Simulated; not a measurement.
# WCo2S4, PBEsol with spin-orbit coupling: a self-consistent calculation at fixed positions

Program: an electronic-structure code (development build), plane waves with its own PAW datasets. The cell is a known structure type with other elements put in, at an estimated volume. It was generated, and needn't be a real material.

## Input

Lengths are in Å, energies in eV and positions fractional. Keys for the starting density, mixing and convergence are left out.

```yaml
crystal:
  lattice:
    - [0.0, 5.442309, 0.0]
    - [5.442309, 0.0, 0.0]
    - [2.721155, 2.721155, -5.032528]
  atoms:
    - { symbol: W, position: [0.0, 0.0, 0.0], spin: 1, spin_axis: [0.13101, 0.96396, -0.23155] }
    - { symbol: Co, position: [0.0, 0.5, 0.0], spin: 3, spin_axis: [0.13101, 0.96396, -0.23155] }
    - { symbol: Co, position: [0.5, 0.0, 0.0], spin: 3, spin_axis: [0.13101, 0.96396, -0.23155] }
    - { symbol: S, position: [0.357, 0.357, 0.7622] }
    - { symbol: S, position: [0.643, 0.1192, 0.2378] }
    - { symbol: S, position: [0.8808, 0.8808, 0.7622] }
    - { symbol: S, position: [0.1192, 0.643, 0.2378] }
kpoints:
  mp_grid: { grid: [4, 4, 4], shift: [0.0, 0.0, 0.5] }
magnetization:
  noncollinear: true
  spin_orbit: true
scf:
  occupations: { method: fermi_dirac }
hamiltonian:
  pseudopotentials: { kind: paw_fr }
  xc: pbesol
basis:
  ecutwfc: 420
```

## Result

- Free energy: -24009.3336 eV per cell, -3429.9048 eV per atom (its zero depends on the PAW datasets)
- Energy extrapolated to zero smearing: -24009.2509 eV per cell
- Valence electrons: 72
- k-points at the start of the run: 64
- Spin: spinor wavefunctions
- Total spin moment of the cell: about (1.4, 1.4, 0.0) μB

Electrons near each atom are the smooth valence density's integral over a sphere (radii in Å: W 1.40, Co 1.39, S 1.32). The spheres may overlap, only waves up to 11 Å⁻¹ are summed, and the values aren't ionic charges. The spin moments are the program's own, under a smooth weight round each atom that overlaps its neighbours', so an atom can show some of a neighbour's spin and they needn't add up to the total.

| Atom | Electrons | Spin moment (x, y, z), μB |
|---|---|---|
| W 1 | 13.24 | -0.03, -0.03, 0.00 |
| Co 2 | 16.90 | 0.01, 1.18, 0.05 |
| Co 3 | 16.90 | 1.18, 0.01, -0.08 |
| S 4 | 5.54 | 0.04, 0.04, 0.00 |
| S 5 | 5.54 | 0.04, 0.04, 0.00 |
| S 6 | 5.54 | 0.04, 0.04, 0.00 |
| S 7 | 5.54 | 0.04, 0.04, 0.00 |

Long-wave Fourier components of the smooth valence density, as its integral over the cell times exp(-iG·r), in electrons:

| h k l | d, Å | Re | Im |
|---|---|---|---|
| 0 0 1 | 5.032 | 42.3 | 0.00 |
| 0 1 1 | 4.787 | 11.5 | 0.00 |
| 1 0 1 | 4.787 | 11.5 | 0.00 |
| 0 1 0 | 4.787 | 11.5 | 0.00 |
| 1 0 0 | 4.787 | 11.5 | 0.00 |
| 1 -1 0 | 3.848 | -18.6 | 0.00 |
| 1 1 1 | 3.848 | -18.6 | 0.00 |
| 1 1 2 | 3.057 | -17.9 | -10.6 |
| 1 -1 1 | 3.057 | -17.9 | 10.6 |
| 1 -1 -1 | 3.057 | -17.9 | -10.6 |
| 1 1 0 | 3.057 | -17.9 | 10.6 |
| 0 1 2 | 2.856 | 6.46 | 0.00 |
| 1 0 2 | 2.856 | 6.46 | 0.00 |
| 0 1 -1 | 2.856 | 6.46 | 0.00 |

This state isn't known to be the ground state.
